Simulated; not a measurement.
# Cu4S8Y4, BLYP: a self-consistent calculation at fixed positions

Program: an electronic-structure code (development build), plane waves with its own PAW datasets. The cell is a slab in vacuum. It was generated, and needn't be a real material.

## Input

Lengths are in Å, energies in eV and positions fractional. Keys for the starting density, mixing and convergence are left out.

```yaml
crystal:
  lattice:
    - [6.297787, 0.0, 0.0]
    - [0.86045, -14.309984, 0.0]
    - [0.0, 0.0, 20.74606506]
  atoms:
    - { symbol: Cu, position: [0.368726, 0.440242, 0.44009574] }
    - { symbol: Cu, position: [0.901398, 0.030473, 0.46339492] }
    - { symbol: Cu, position: [0.102455, 0.887652, 0.53924208] }
    - { symbol: Cu, position: [0.636379, 0.492003, 0.5529877] }
    - { symbol: S, position: [0.779986, 0.457344, 0.44280399] }
    - { symbol: S, position: [0.223146, 0.017858, 0.46169046] }
    - { symbol: S, position: [0.750957, 0.90206, 0.53606569] }
    - { symbol: S, position: [0.245027, 0.470366, 0.54805623] }
    - { symbol: "Y", position: [0.502907, 0.061279, 0.56787274] }
    - { symbol: "Y", position: [0.004754, 0.322902, 0.52168379] }
    - { symbol: "Y", position: [0.996916, 0.599292, 0.48109884] }
    - { symbol: "Y", position: [0.504396, 0.853935, 0.43121097] }
    - { symbol: S, position: [0.242536, 0.290723, 0.40971625] }
    - { symbol: S, position: [0.719362, 0.167423, 0.48422898] }
    - { symbol: S, position: [0.264271, 0.740085, 0.51159458] }
    - { symbol: S, position: [0.787251, 0.620135, 0.59028375] }
kpoints:
  mp_grid: { grid: [3, 2, 1], shift: [0.0, 0.5, 0.0] }
magnetization:
  spin_polarized: false
scf:
  occupations: { method: fermi_dirac }
  lower_state_search: "off"
hamiltonian:
  pseudopotentials: { kind: paw }
  xc: blyp
efield:
  axis: 3
  dipole_correction: true
basis:
  ecutwfc: 420
```

## Result

- Free energy: -49244.6540 eV per cell, -3077.7909 eV per atom (its zero depends on the PAW datasets)
- Energy extrapolated to zero smearing: -49244.4874 eV per cell
- Valence electrons: 168
- k-points at the start of the run: 3
- Spin: not polarised

Electrons near each atom are the smooth valence density's integral over a sphere (radii in Å: Cu 1.40, S 1.32, Y 1.40). The spheres may overlap, only waves up to 11 Å⁻¹ are summed, and the values aren't ionic charges.

| Atom | Electrons |
|---|---|
| Cu 1 | 18.25 |
| Cu 2 | 18.76 |
| Cu 3 | 18.43 |
| Cu 4 | 18.38 |
| S 5 | 5.29 |
| S 6 | 5.45 |
| S 7 | 5.35 |
| S 8 | 5.33 |
| Y 9 | 8.72 |
| Y 10 | 8.71 |
| Y 11 | 8.86 |
| Y 12 | 8.68 |
| S 13 | 5.10 |
| S 14 | 5.25 |
| S 15 | 5.24 |
| S 16 | 5.21 |

Long-wave Fourier components of the smooth valence density, as its integral over the cell times exp(-iG·r), in electrons:

| h k l | d, Å | Re | Im |
|---|---|---|---|
| 0 0 1 | 20.746 | -157 | -0.90 |
| 0 1 0 | 14.310 | -4.92 | 1.00 |
| 0 1 1 | 11.780 | -3.24 | -1.97 |
| 0 1 -1 | 11.780 | 10.3 | -0.58 |
| 0 0 2 | 10.373 | 128 | 1.38 |
| 0 1 2 | 8.399 | 12.0 | 3.34 |
| 0 1 -2 | 8.399 | -11.6 | 0.64 |
| 0 2 0 | 7.155 | 56.1 | 26.5 |
| 0 0 3 | 6.915 | -89.1 | -1.14 |
| 0 2 1 | 6.764 | -47.9 | -22.9 |
| 0 2 -1 | 6.764 | -58.1 | -26.9 |
| 1 0 0 | 6.286 | 7.10 | 0.09 |
| 0 1 3 | 6.226 | -19.1 | -4.84 |
| 0 1 -3 | 6.226 | 9.07 | -0.84 |

This state isn't known to be the ground state.
